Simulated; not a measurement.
# MoC2, HSE06: a self-consistent calculation at fixed positions

Program: an electronic-structure code (development build), plane waves with its own PAW datasets. The cell is a crystal's, with a point defect. It was generated, and needn't be a real material.

## Input

Lengths are in Å, energies in eV and positions fractional. Keys for the starting density, mixing and convergence are left out.

```yaml
crystal:
  lattice:
    - [2.903039, -0.056729, 0.079333]
    - [-1.500648, 2.489688, -0.019793]
    - [0.157091, 0.04544, 5.569454]
  atoms:
    - { symbol: Mo, position: [0.016126, 0.987321, 0.988153], spin: 2.0 }
    - { symbol: C, position: [0.321178, 0.640439, 0.222685], spin: 0.0 }
    - { symbol: C, position: [0.32629, 0.612745, 0.768744], spin: 0.0 }
kpoints:
  mp_grid: { grid: [4, 4, 2], shift: [0, 0, 0] }
magnetization:
  spin_polarized: true
scf:
  occupations: { method: fermi_dirac }
hamiltonian:
  pseudopotentials: { kind: paw }
  xc: hse06
basis:
  ecutwfc: 420
```

## Result

The hybrid ran on the mesh above. Its free energy and density were then corrected to a 7×7×3 mesh, by adding the change that a PBE run showed between the two meshes.

- Free energy: -5453.3887 eV per cell, -1817.7962 eV per atom (its zero depends on the PAW datasets)
- Valence electrons: 22
- k-points at the start of the run: 20
- Spin: collinear
- Total spin moment of the cell: about 0.2 μB

Electrons near each atom are the smooth valence density's integral over a sphere (radii in Å: Mo 1.40, C 1.06). The spheres may overlap, only waves up to 11 Å⁻¹ are summed, and the values aren't ionic charges. The spin moments are the program's own, from other spheres that don't overlap.

| Atom | Electrons | Spin moment, μB |
|---|---|---|
| Mo 1 | 13.57 | 0.00 |
| C 2 | 3.57 | 0.11 |
| C 3 | 3.70 | 0.02 |

Long-wave Fourier components of the smooth valence density, as its integral over the cell times exp(-iG·r), in electrons:

| h k l | d, Å | Re | Im |
|---|---|---|---|
| 0 0 1 | 5.562 | 12.4 | 0.89 |
| 0 0 2 | 2.781 | 2.97 | 0.83 |
| 1 -1 0 | 2.542 | 5.07 | 2.20 |
| 0 1 0 | 2.460 | 3.69 | 2.83 |
| 1 0 0 | 2.454 | 4.50 | -3.64 |
| 1 -1 1 | 2.348 | 5.31 | 0.24 |
| 1 0 1 | 2.293 | 5.24 | -0.70 |
| 1 -1 -1 | 2.278 | 5.19 | -1.08 |
| 0 1 1 | 2.264 | 5.06 | 0.99 |
| 0 1 -1 | 2.235 | 4.67 | 0.61 |
| 1 0 -1 | 2.200 | 4.74 | -1.33 |
| 1 -1 2 | 1.915 | 4.70 | -1.79 |
| 1 0 2 | 1.894 | 4.66 | 1.90 |
| 0 1 2 | 1.859 | 5.00 | -0.34 |

This state isn't known to be the ground state.
